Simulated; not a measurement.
# BeK4As2, r2SCAN: a self-consistent calculation at fixed positions

Program: an electronic-structure code (development build), plane waves with its own PAW datasets. The cell matches entry 8104384 of the Crystallography Open Database, at 1.021 times its volume per atom.

## Input

Lengths are in Å, energies in eV and positions fractional. Keys for the starting density, mixing and convergence are left out.

```yaml
crystal:
  lattice:
    - [2.859777, 4.953278, 0.0]
    - [-2.859777, 4.953278, 0.0]
    - [0.0, -3.302182, 8.658821]
  atoms:
    - { symbol: Be, position: [0.0, 0.0, 0.0] }
    - { symbol: K, position: [0.37615, 0.37615, 0.12845] }
    - { symbol: K, position: [0.62385, 0.62385, 0.87155] }
    - { symbol: As, position: [0.07985, 0.07985, 0.23955] }
    - { symbol: As, position: [0.92015, 0.92015, 0.76045] }
    - { symbol: K, position: [0.20833, 0.20833, 0.62499] }
    - { symbol: K, position: [0.79167, 0.79167, 0.37501] }
kpoints:
  mp_grid: { grid: [4, 4, 2], shift: [0.0, 0.0, 0.5] }
magnetization:
  spin_polarized: false
scf:
  occupations: { method: fermi_dirac }
  lower_state_search: "off"
hamiltonian:
  pseudopotentials: { kind: paw }
  xc: r2scan
basis:
  ecutwfc: 500
```

## Result

- Free energy: -15996.3375 eV per cell, -2285.1911 eV per atom (its zero depends on the PAW datasets)
- Energy extrapolated to zero smearing: -15996.3374 eV per cell
- Valence electrons: 68
- k-points at the start of the run: 10
- Spin: not polarised

Electrons near each atom are the smooth valence density's integral over a sphere (radii in Å: Be 1.31, K 1.40, As 1.40). The spheres may overlap, only waves up to 11 Å⁻¹ are summed, and the values aren't ionic charges.

| Atom | Electrons |
|---|---|
| Be 1 | 2.04 |
| K 2 | 7.83 |
| K 3 | 7.83 |
| As 4 | 14.12 |
| As 5 | 14.12 |
| K 6 | 7.82 |
| K 7 | 7.82 |

Long-wave Fourier components of the smooth valence density, as its integral over the cell times exp(-iG·r), in electrons:

| h k l | d, Å | Re | Im |
|---|---|---|---|
| 0 0 1 | 8.659 | 3.38 | 0.00 |
| 1 1 -1 | 4.866 | 17.8 | 0.00 |
| 0 1 0 | 4.866 | 17.8 | 0.00 |
| 1 0 0 | 4.866 | 17.8 | 0.00 |
| 1 1 0 | 4.628 | 3.41 | 0.00 |
| 0 1 -1 | 4.628 | 3.41 | 0.00 |
| 1 0 -1 | 4.628 | 3.41 | 0.00 |
| 0 0 2 | 4.329 | -24.3 | 0.00 |
| 0 1 1 | 3.938 | -15.3 | 0.00 |
| 1 0 1 | 3.938 | -15.3 | 0.00 |
| 1 1 -2 | 3.938 | -15.3 | 0.00 |
| 0 1 -2 | 3.585 | 2.29 | 0.00 |
| 1 0 -2 | 3.585 | 2.29 | 0.00 |
| 1 1 1 | 3.585 | 2.29 | 0.00 |

This state isn't known to be the ground state.
